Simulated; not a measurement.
# HoTl3, PBE: a self-consistent calculation at fixed positions

Program: an electronic-structure code (development build), plane waves with its own PAW datasets. The cell is strained, with displaced atoms. It was generated, and needn't be a real material.

## Input

Lengths are in Å, energies in eV and positions fractional. Keys for the starting density, mixing and convergence are left out.

```yaml
crystal:
  lattice:
    - [4.539177, -0.001589, -0.081628]
    - [-0.001589, 4.724678, -0.053984]
    - [-0.081628, -0.053984, 4.572586]
  atoms:
    - { symbol: Ho, position: [0.019396, 0.055085, 0.068943] }
    - { symbol: Tl, position: [0.972646, 0.427076, 0.554954] }
    - { symbol: Tl, position: [0.472598, 0.910702, 0.501388] }
    - { symbol: Tl, position: [0.531731, 0.505836, 0.026441] }
kpoints:
  mp_grid: { grid: [4, 4, 4], shift: [0.5, 0.0, 0.0] }
magnetization:
  spin_polarized: true
scf:
  occupations: { method: fermi_dirac, width: 0.1156 }
hamiltonian:
  pseudopotentials: { kind: paw }
  xc: pbe
basis:
  ecutwfc: 420
```

## Result

- Free energy: -45651.6483 eV per cell, -11412.9121 eV per atom (its zero depends on the PAW datasets)
- Energy extrapolated to zero smearing: -45651.5480 eV per cell
- Valence electrons: 60
- k-points at the start of the run: 32
- Spin: collinear
- Total spin moment of the cell: about 3.5 μB

Electrons near each atom are the smooth valence density's integral over a sphere (radii in Å: Ho 1.40, Tl 1.40). The spheres may overlap, only waves up to 11 Å⁻¹ are summed, and the values aren't ionic charges. The spin moments are the program's own, from other spheres that don't overlap.

| Atom | Electrons | Spin moment, μB |
|---|---|---|
| Ho 1 | 18.99 | 3.47 |
| Tl 2 | 11.45 | 0.00 |
| Tl 3 | 11.42 | 0.00 |
| Tl 4 | 11.44 | 0.00 |

Long-wave Fourier components of the smooth valence density, as its integral over the cell times exp(-iG·r), in electrons:

| h k l | d, Å | Re | Im |
|---|---|---|---|
| 0 1 0 | 4.724 | 5.74 | -4.61 |
| 0 0 1 | 4.569 | 6.09 | -5.35 |
| 1 0 0 | 4.537 | 7.26 | -0.17 |
| 0 1 -1 | 3.323 | 5.61 | 1.63 |
| 1 0 -1 | 3.279 | 6.90 | 2.28 |
| 1 -1 0 | 3.274 | 7.11 | 6.96 |
| 1 1 0 | 3.270 | 8.35 | -17.7 |
| 0 1 1 | 3.247 | 3.76 | -11.6 |
| 1 0 1 | 3.163 | 5.01 | -2.31 |
| 1 1 -1 | 2.714 | 26.6 | 8.35 |
| 1 -1 -1 | 2.674 | 27.4 | 5.72 |
| 1 -1 1 | 2.649 | 27.9 | -10.2 |
| 1 1 1 | 2.608 | 22.8 | -6.32 |
| 0 2 0 | 2.362 | 18.8 | 1.06 |

This state isn't known to be the ground state. An open f shell has many self-consistent states, and a run often ends in a higher one.
